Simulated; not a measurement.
# Na4B4F16, a composed functional: a self-consistent calculation at fixed positions

Program: an electronic-structure code (development build), plane waves with its own PAW datasets. The cell is strained, with displaced atoms. It was generated, and needn't be a real material.

## Input

Lengths are in Å, energies in eV and positions fractional. Keys for the starting density, mixing and convergence are left out.

```yaml
crystal:
  lattice:
    - [6.911458, 6.418778, -0.11777]
    - [3.414371, -3.164234, -0.055241]
    - [0.113372, 0.003952, -6.648038]
  atoms:
    - { symbol: Na, position: [0.329719, 0.356869, 0.753216] }
    - { symbol: Na, position: [0.824917, 0.339825, 0.752288] }
    - { symbol: Na, position: [0.168336, 0.648201, 0.250401] }
    - { symbol: Na, position: [0.672613, 0.655893, 0.230752] }
    - { symbol: B, position: [0.075247, 0.848989, 0.745185] }
    - { symbol: B, position: [0.582515, 0.836924, 0.752714] }
    - { symbol: B, position: [0.419423, 0.167358, 0.253164] }
    - { symbol: B, position: [0.922579, 0.161857, 0.248746] }
    - { symbol: F, position: [0.150938, 0.701159, 0.911603] }
    - { symbol: F, position: [0.644753, 0.71395, 0.916788] }
    - { symbol: F, position: [0.353579, 0.289314, 0.420663] }
    - { symbol: F, position: [0.857732, 0.298158, 0.415375] }
    - { symbol: F, position: [0.353919, 0.287701, 0.087782] }
    - { symbol: F, position: [0.854735, 0.292159, 0.083403] }
    - { symbol: F, position: [0.144857, 0.706467, 0.583661] }
    - { symbol: F, position: [0.651312, 0.694188, 0.581588] }
    - { symbol: F, position: [0.095847, 0.130425, 0.742131] }
    - { symbol: F, position: [0.600512, 0.135104, 0.750547] }
    - { symbol: F, position: [0.401767, 0.853151, 0.24508] }
    - { symbol: F, position: [0.904311, 0.866083, 0.252087] }
    - { symbol: F, position: [0.067618, 0.20007, 0.23439] }
    - { symbol: F, position: [0.565802, 0.196238, 0.239367] }
    - { symbol: F, position: [0.43925, 0.805238, 0.748164] }
    - { symbol: F, position: [0.926794, 0.802398, 0.753365] }
kpoints:
  mp_grid: { grid: [2, 4, 3], shift: [0.0, 0.0, 0.0] }
magnetization:
  spin_polarized: false
scf:
  occupations: { method: tetrahedron }
  lower_state_search: "off"
hamiltonian:
  pseudopotentials: { kind: paw }
  xc: { exchange: slater, correlation: vwn5 }
basis:
  ecutwfc: 420
```

## Result

- Free energy: -19193.6407 eV per cell, -799.7350 eV per atom (its zero depends on the PAW datasets)
- Valence electrons: 160
- k-points at the start of the run: 14
- Spin: not polarised

Electrons near each atom are the smooth valence density's integral over a sphere (radii in Å: Na 1.40, B 1.15, F 0.96). The spheres may overlap, only waves up to 11 Å⁻¹ are summed, and the values aren't ionic charges.

| Atom | Electrons |
|---|---|
| Na 1 | 8.29 |
| Na 2 | 8.31 |
| Na 3 | 8.30 |
| Na 4 | 8.32 |
| B 5 | 6.02 |
| B 6 | 6.28 |
| B 7 | 6.07 |
| B 8 | 6.22 |
| F 9 | 6.79 |
| F 10 | 6.87 |
| F 11 | 6.83 |
| F 12 | 6.82 |
| F 13 | 6.85 |
| F 14 | 6.84 |
| F 15 | 6.83 |
| F 16 | 6.79 |
| F 17 | 6.85 |
| F 18 | 6.81 |
| F 19 | 6.76 |
| F 20 | 6.81 |
| F 21 | 6.82 |
| F 22 | 6.81 |
| F 23 | 6.83 |
| F 24 | 6.79 |

Long-wave Fourier components of the smooth valence density, as its integral over the cell times exp(-iG·r), in electrons:

| h k l | d, Å | Re | Im |
|---|---|---|---|
| 1 0 0 | 9.404 | 0.15 | 0.66 |
| 0 0 1 | 6.645 | 1.87 | 0.13 |
| 1 0 1 | 5.489 | -1.82 | 0.42 |
| 1 0 -1 | 5.367 | -0.20 | 1.35 |
| 2 0 0 | 4.702 | -0.85 | -0.03 |
| 0 1 0 | 4.641 | -2.71 | 0.16 |
| 1 1 0 | 4.291 | 0.03 | 0.24 |
| 1 -1 0 | 4.044 | 0.29 | 1.14 |
| 2 0 1 | 3.882 | 9.27 | -1.93 |
| 0 1 1 | 3.845 | -9.19 | 0.30 |
| 2 0 -1 | 3.796 | -9.24 | 0.15 |
| 0 1 -1 | 3.766 | 9.69 | -0.34 |
| 1 1 1 | 3.657 | -1.19 | 0.62 |
| 1 1 -1 | 3.554 | -0.01 | -1.63 |

This state isn't known to be the ground state.
